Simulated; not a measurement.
# SrSnHK, PBE: a self-consistent calculation at fixed positions

Program: an electronic-structure code (development build), plane waves with its own PAW datasets. The cell is a known structure type with other elements put in, at an estimated volume. It was generated, and needn't be a real material.

## Input

Lengths are in Å, energies in eV and positions fractional. Keys for the starting density, mixing and convergence are left out.

```yaml
crystal:
  lattice:
    - [4.87083, 0.0, 0.0]
    - [-2.435415, 4.218268, 0.0]
    - [0.0, 0.0, 5.640423]
  atoms:
    - { symbol: Sr, position: [0.0, 0.0, 0.0] }
    - { symbol: Sn, position: [0.3333, 0.6667, 0.4521] }
    - { symbol: H, position: [0.6667, 0.3333, 0.9366] }
    - { symbol: K, position: [0.6667, 0.3333, 0.6006] }
kpoints:
  mp_grid: { grid: [4, 4, 3], shift: [0.0, 0.0, 0.0] }
magnetization:
  spin_polarized: false
scf:
  occupations: { method: fermi_dirac }
  lower_state_search: "off"
hamiltonian:
  pseudopotentials: { kind: paw }
  xc: pbe
basis:
  ecutwfc: 420
```

## Result

- Free energy: -11120.6247 eV per cell, -2780.1562 eV per atom (its zero depends on the PAW datasets)
- Energy extrapolated to zero smearing: -11120.5772 eV per cell
- Valence electrons: 34
- k-points at the start of the run: 17
- Spin: not polarised

Electrons near each atom are the smooth valence density's integral over a sphere (radii in Å: Sr 1.40, Sn 1.40, H 0.66, K 1.40). The spheres may overlap, only waves up to 11 Å⁻¹ are summed, and the values aren't ionic charges.

| Atom | Electrons |
|---|---|
| Sr 1 | 7.93 |
| Sn 2 | 12.20 |
| H 3 | 0.65 |
| K 4 | 8.10 |

Long-wave Fourier components of the smooth valence density, as its integral over the cell times exp(-iG·r), in electrons:

| h k l | d, Å | Re | Im |
|---|---|---|---|
| 0 0 1 | 5.640 | -8.67 | 1.20 |
| 1 0 0 | 4.218 | -2.58 | -2.61 |
| 0 1 0 | 4.218 | -2.58 | 2.61 |
| 1 -1 0 | 4.218 | -2.59 | 2.61 |
| 0 1 1 | 3.378 | 16.6 | -4.74 |
| 0 1 -1 | 3.378 | 5.85 | -3.72 |
| 1 0 1 | 3.378 | 5.85 | 3.72 |
| 1 0 -1 | 3.378 | 16.6 | 4.74 |
| 1 -1 1 | 3.378 | 16.6 | -4.74 |
| 1 -1 -1 | 3.378 | 5.86 | -3.71 |
| 0 0 2 | 2.820 | 12.6 | 0.26 |
| 1 1 0 | 2.435 | 14.9 | 0.00 |
| 1 -2 0 | 2.435 | 14.9 | 0.00 |
| 2 -1 0 | 2.435 | 14.9 | 0.00 |

This state isn't known to be the ground state.
